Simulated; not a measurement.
# BNOCF3, r2SCAN50: a self-consistent calculation at fixed positions

Program: an electronic-structure code (development build), plane waves with its own PAW datasets. The system is an isolated atom, molecule or cluster in a periodic box.

## Input

Lengths are in Å, energies in eV and positions fractional. Keys for the starting density, mixing and convergence are left out.

```yaml
crystal:
  lattice:
    - [14.107273, 0.0, 0.0]
    - [0.0, 11.809135, 0.0]
    - [0.0, 0.0, 11.678177]
  atoms:
    - { symbol: B, position: [0.605123622, 0.53091415, 0.446887161] }
    - { symbol: "N", position: [0.536587828, 0.464552715, 0.399567894] }
    - { symbol: O, position: [0.445093798, 0.484240747, 0.422877335] }
    - { symbol: C, position: [0.412723627, 0.404291144, 0.505982064], spin: 1.0 }
    - { symbol: F, position: [0.676687189, 0.595708856, 0.496586973] }
    - { symbol: F, position: [0.468392283, 0.427715119, 0.600432106] }
    - { symbol: F, position: [0.323312811, 0.427124518, 0.534017658] }
kpoints:
  mp_grid: { grid: [1, 1, 1], shift: [0, 0, 0] }
magnetization:
  spin_polarized: true
scf:
  occupations: { method: cold, width: 0.033 }
hamiltonian:
  pseudopotentials: { kind: paw }
  xc: r2scan50
basis:
  ecutwfc: 500
```

## Result

- Free energy: -3779.0925 eV per cell, -539.8704 eV per atom (its zero depends on the PAW datasets)
- Valence electrons: 39
- k-points at the start of the run: 1
- Spin: collinear
- Total spin moment of the cell: about 1.0 μB

Electrons near each atom are the smooth valence density's integral over a sphere (radii in Å: B 1.15, N 1.02, O 0.95, C 1.06, F 0.96). The spheres may overlap, only waves up to 11 Å⁻¹ are summed, and the values aren't ionic charges. The spin moments are the program's own, from other spheres that don't overlap.

| Atom | Electrons | Spin moment, μB |
|---|---|---|
| B 1 | 3.95 | 0.00 |
| N 2 | 5.47 | 0.01 |
| O 3 | 6.04 | 0.09 |
| C 4 | 4.96 | 0.27 |
| F 5 | 6.80 | 0.00 |
| F 6 | 6.87 | 0.07 |
| F 7 | 6.90 | 0.06 |

Long-wave Fourier components of the smooth valence density, as its integral over the cell times exp(-iG·r), in electrons:

| h k l | d, Å | Re | Im |
|---|---|---|---|
| 1 0 0 | 14.107 | -28.8 | -2.62 |
| 0 1 0 | 11.809 | -34.5 | -5.50 |
| 0 0 1 | 11.678 | -34.6 | -1.00 |
| 1 1 0 | 9.055 | 17.8 | 8.20 |
| 1 -1 0 | 9.055 | 33.8 | -2.93 |
| 1 0 1 | 8.996 | 27.5 | 3.63 |
| 1 0 -1 | 8.996 | 22.4 | 0.86 |
| 0 1 1 | 8.304 | 32.3 | 5.78 |
| 0 1 -1 | 8.304 | 28.7 | 3.06 |
| 1 1 1 | 7.156 | -18.1 | -9.40 |
| 1 1 -1 | 7.156 | -11.1 | -4.34 |
| 1 -1 1 | 7.156 | -30.8 | 1.47 |
| 1 -1 -1 | 7.156 | -29.1 | 3.07 |
| 2 0 0 | 7.054 | 8.90 | 4.88 |

This state isn't known to be the ground state.
